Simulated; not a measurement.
# Ge4N4O2, r2SCAN: a self-consistent calculation at fixed positions

Program: an electronic-structure code (development build), plane waves with its own PAW datasets. The cell is a known structure type with other elements put in, at an estimated volume, with no exact symmetry. It was generated, and needn't be a real material.

## Input

Lengths are in Å, energies in eV and positions fractional. Keys for the starting density, mixing and convergence are left out.

```yaml
crystal:
  lattice:
    - [4.74977105, 2.94947471, -0.00364642]
    - [4.74059426, -2.93459849, -0.02359544]
    - [0.01491874, -0.01770974, -5.23570878]
  atoms:
    - { symbol: Ge, position: [0.319303, 0.02171, 0.64241] }
    - { symbol: Ge, position: [0.672432, 0.966184, 0.150337] }
    - { symbol: Ge, position: [0.979066, 0.668202, 0.64813] }
    - { symbol: Ge, position: [0.034062, 0.313987, 0.149773] }
    - { symbol: "N", position: [0.346389, 0.047552, 0.299239] }
    - { symbol: "N", position: [0.654842, 0.9331, 0.803474] }
    - { symbol: "N", position: [0.940198, 0.660445, 0.314445] }
    - { symbol: "N", position: [0.062133, 0.341537, 0.809723] }
    - { symbol: O, position: [0.26932, 0.734982, 0.783206] }
    - { symbol: O, position: [0.741691, 0.259518, 0.281611] }
kpoints:
  mp_grid: { grid: [4, 4, 4], shift: [0.0, 0.5, 0.0] }
magnetization:
  spin_polarized: false
scf:
  occupations: { method: fermi_dirac }
  lower_state_search: "off"
hamiltonian:
  pseudopotentials: { kind: paw }
  xc: r2scan
basis:
  ecutwfc: 500
```

## Result

- Free energy: -19887.6315 eV per cell, -1988.7631 eV per atom (its zero depends on the PAW datasets)
- Energy extrapolated to zero smearing: -19887.6315 eV per cell
- Valence electrons: 88
- k-points at the start of the run: 32
- Spin: not polarised

Electrons near each atom are the smooth valence density's integral over a sphere (radii in Å: Ge 1.40, N 1.02, O 0.95). The spheres may overlap, only waves up to 11 Å⁻¹ are summed, and the values aren't ionic charges.

| Atom | Electrons |
|---|---|
| Ge 1 | 13.90 |
| Ge 2 | 13.90 |
| Ge 3 | 13.98 |
| Ge 4 | 13.88 |
| N 5 | 5.12 |
| N 6 | 5.03 |
| N 7 | 5.09 |
| N 8 | 5.09 |
| O 9 | 5.63 |
| O 10 | 5.62 |

Long-wave Fourier components of the smooth valence density, as the integral over the cell of the density times exp(-iG·r), in electrons:

| h k l | d, Å | Re | Im |
|---|---|---|---|
| 0 0 1 | 5.236 | -0.51 | -0.40 |
| 1 0 0 | 5.008 | 14.8 | -1.18 |
| 0 1 0 | 4.994 | 15.2 | 0.83 |
| 1 1 0 | 4.745 | -30.4 | -1.56 |
| 0 1 1 | 3.630 | -18.0 | -9.90 |
| 1 0 -1 | 3.624 | -18.5 | 7.74 |
| 1 0 1 | 3.614 | 17.5 | 8.31 |
| 0 1 -1 | 3.598 | 18.3 | -7.02 |
| 1 1 1 | 3.526 | -0.45 | 0.36 |
| 1 1 -1 | 3.506 | -0.05 | -0.70 |
| 1 -1 0 | 2.942 | -22.3 | 1.11 |
| 2 1 0 | 2.790 | -28.7 | -0.20 |
| 1 2 0 | 2.783 | -28.8 | -2.65 |
| 0 0 2 | 2.618 | -26.9 | -22.4 |

This state isn't known to be the ground state.
